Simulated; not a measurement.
# BaCaAg2S4, r2SCAN: a self-consistent calculation at fixed positions

Program: an electronic-structure code (development build), plane waves with its own PAW datasets. The cell is a known structure type with other elements put in, then strained and with its atoms displaced. It was generated, and needn't be a real material.

## Input

Lengths are in Å, energies in eV and positions fractional. Keys for the starting density, mixing and convergence are left out.

```yaml
crystal:
  lattice:
    - [-3.34616, 4.140528, 3.458283]
    - [3.316169, -4.15127, 3.439817]
    - [3.417635, 4.214027, -3.471003]
  atoms:
    - { symbol: Ba, position: [0.988717, 0.992895, 0.992492] }
    - { symbol: Ca, position: [0.491299, 0.989483, 0.504399] }
    - { symbol: Ag, position: [0.188252, 0.498933, 0.706255] }
    - { symbol: Ag, position: [0.794781, 0.502091, 0.301271] }
    - { symbol: S, position: [0.531288, 0.397677, 0.527581] }
    - { symbol: S, position: [0.857458, 0.002382, 0.474886] }
    - { symbol: S, position: [0.466628, 0.991169, 0.865724] }
    - { symbol: S, position: [0.127361, 0.603978, 0.139122] }
kpoints:
  mp_grid: { grid: [4, 4, 4], shift: [0.0, 0.0, 0.5] }
magnetization:
  spin_polarized: false
scf:
  occupations: { method: gaussian, width: 0.1171 }
  lower_state_search: "off"
hamiltonian:
  pseudopotentials: { kind: paw }
  xc: r2scan
basis:
  ecutwfc: 500
```

## Result

- Free energy: -26624.0336 eV per cell, -3328.0042 eV per atom (its zero depends on the PAW datasets)
- Energy extrapolated to zero smearing: -26624.0176 eV per cell
- Valence electrons: 82
- k-points at the start of the run: 32
- Spin: not polarised

Electrons near each atom are the smooth valence density's integral over a sphere (radii in Å: Ba 1.40, Ca 1.40, Ag 1.40, S 1.32). The spheres may overlap, only waves up to 11 Å⁻¹ are summed, and the values aren't ionic charges.

| Atom | Electrons |
|---|---|
| Ba 1 | 7.33 |
| Ca 2 | 9.09 |
| Ag 3 | 17.98 |
| Ag 4 | 17.99 |
| S 5 | 5.35 |
| S 6 | 5.39 |
| S 7 | 5.39 |
| S 8 | 5.39 |

Long-wave Fourier components of the smooth valence density, as its integral over the cell times exp(-iG·r), in electrons:

| h k l | d, Å | Re | Im |
|---|---|---|---|
| 0 1 -1 | 5.327 | 5.40 | -0.70 |
| 1 0 0 | 5.311 | 6.45 | 0.85 |
| 0 0 1 | 5.288 | -14.1 | 0.74 |
| 1 -1 0 | 5.197 | -15.0 | -0.14 |
| 1 0 -1 | 4.840 | -15.8 | -1.81 |
| 0 1 0 | 4.797 | -16.1 | 1.11 |
| 1 -1 1 | 4.177 | -20.4 | -0.75 |
| 1 1 -1 | 3.449 | 27.3 | 2.76 |
| 1 -1 -1 | 3.366 | 27.8 | 1.89 |
| 0 1 -2 | 3.186 | 31.1 | -7.50 |
| 1 0 1 | 3.167 | 30.1 | -7.81 |
| 2 -1 0 | 3.139 | 28.8 | 11.5 |
| 1 -2 1 | 3.133 | 30.1 | -8.50 |
| 1 1 -2 | 2.901 | -7.29 | 3.36 |

This state isn't known to be the ground state.
